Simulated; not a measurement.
# Al6Zr2, r2SCAN: a self-consistent calculation at fixed positions

Program: an electronic-structure code (development build), plane waves with its own PAW datasets. The cell matches entry 2100751 of the Crystallography Open Database, at 0.974 times its volume per atom.

## Input

Lengths are in Å, energies in eV and positions fractional. Keys for the starting density, mixing and convergence are left out.

```yaml
crystal:
  lattice:
    - [-1.98195024, 1.98195024, 8.56501036]
    - [1.98195024, -1.98195024, 8.56501036]
    - [1.98195024, 1.98195024, -8.56501036]
  atoms:
    - { symbol: Al, position: [0.5, 0.0, 0.5] }
    - { symbol: Al, position: [0.0, 0.5, 0.5] }
    - { symbol: Al, position: [0.75, 0.25, 0.5] }
    - { symbol: Al, position: [0.25, 0.75, 0.5] }
    - { symbol: Al, position: [0.37498, 0.37498, 0.0] }
    - { symbol: Al, position: [0.62502, 0.62502, 0.0] }
    - { symbol: Zr, position: [0.11886, 0.11886, 0.0] }
    - { symbol: Zr, position: [0.88114, 0.88114, 0.0] }
kpoints:
  mp_grid: { grid: [5, 5, 6], shift: [0.0, 0.0, 0.5] }
magnetization:
  spin_polarized: false
scf:
  occupations: { method: fermi_dirac }
  lower_state_search: "off"
hamiltonian:
  pseudopotentials: { kind: paw }
  xc: r2scan
basis:
  ecutwfc: 500
```

## Result

- Free energy: -11636.7493 eV per cell, -1454.5937 eV per atom (its zero depends on the PAW datasets)
- Energy extrapolated to zero smearing: -11636.7222 eV per cell
- Valence electrons: 42
- k-points at the start of the run: 45
- Spin: not polarised

Electrons near each atom are the smooth valence density's integral over a sphere (radii in Å: Al 1.40, Zr 1.40). The spheres may overlap, only waves up to 11 Å⁻¹ are summed, and the values aren't ionic charges.

| Atom | Electrons |
|---|---|
| Al 1 | 2.31 |
| Al 2 | 2.31 |
| Al 3 | 2.17 |
| Al 4 | 2.17 |
| Al 5 | 2.26 |
| Al 6 | 2.26 |
| Zr 7 | 10.25 |
| Zr 8 | 10.25 |

Long-wave Fourier components of the smooth valence density, as its integral over the cell times exp(-iG·r), in electrons:

| h k l | d, Å | Re | Im |
|---|---|---|---|
| 1 1 -1 | 8.565 | 1.67 | 0.00 |
| 2 2 -2 | 4.282 | -13.6 | 0.00 |
| 0 1 -1 | 3.862 | 9.67 | 0.00 |
| 0 1 0 | 3.862 | 9.67 | 0.00 |
| 1 0 0 | 3.862 | 9.67 | 0.00 |
| 1 0 -1 | 3.862 | 9.67 | 0.00 |
| 1 2 -2 | 3.256 | -7.07 | 0.00 |
| 1 2 -1 | 3.256 | -7.07 | 0.00 |
| 2 1 -1 | 3.256 | -7.07 | 0.00 |
| 2 1 -2 | 3.256 | -7.07 | 0.00 |
| 3 3 -3 | 2.855 | -2.59 | 0.00 |
| 0 0 1 | 2.803 | 10.1 | 0.00 |
| 1 -1 0 | 2.803 | 10.1 | 0.00 |
| 0 2 -1 | 2.664 | 0.73 | 0.00 |

This state isn't known to be the ground state.
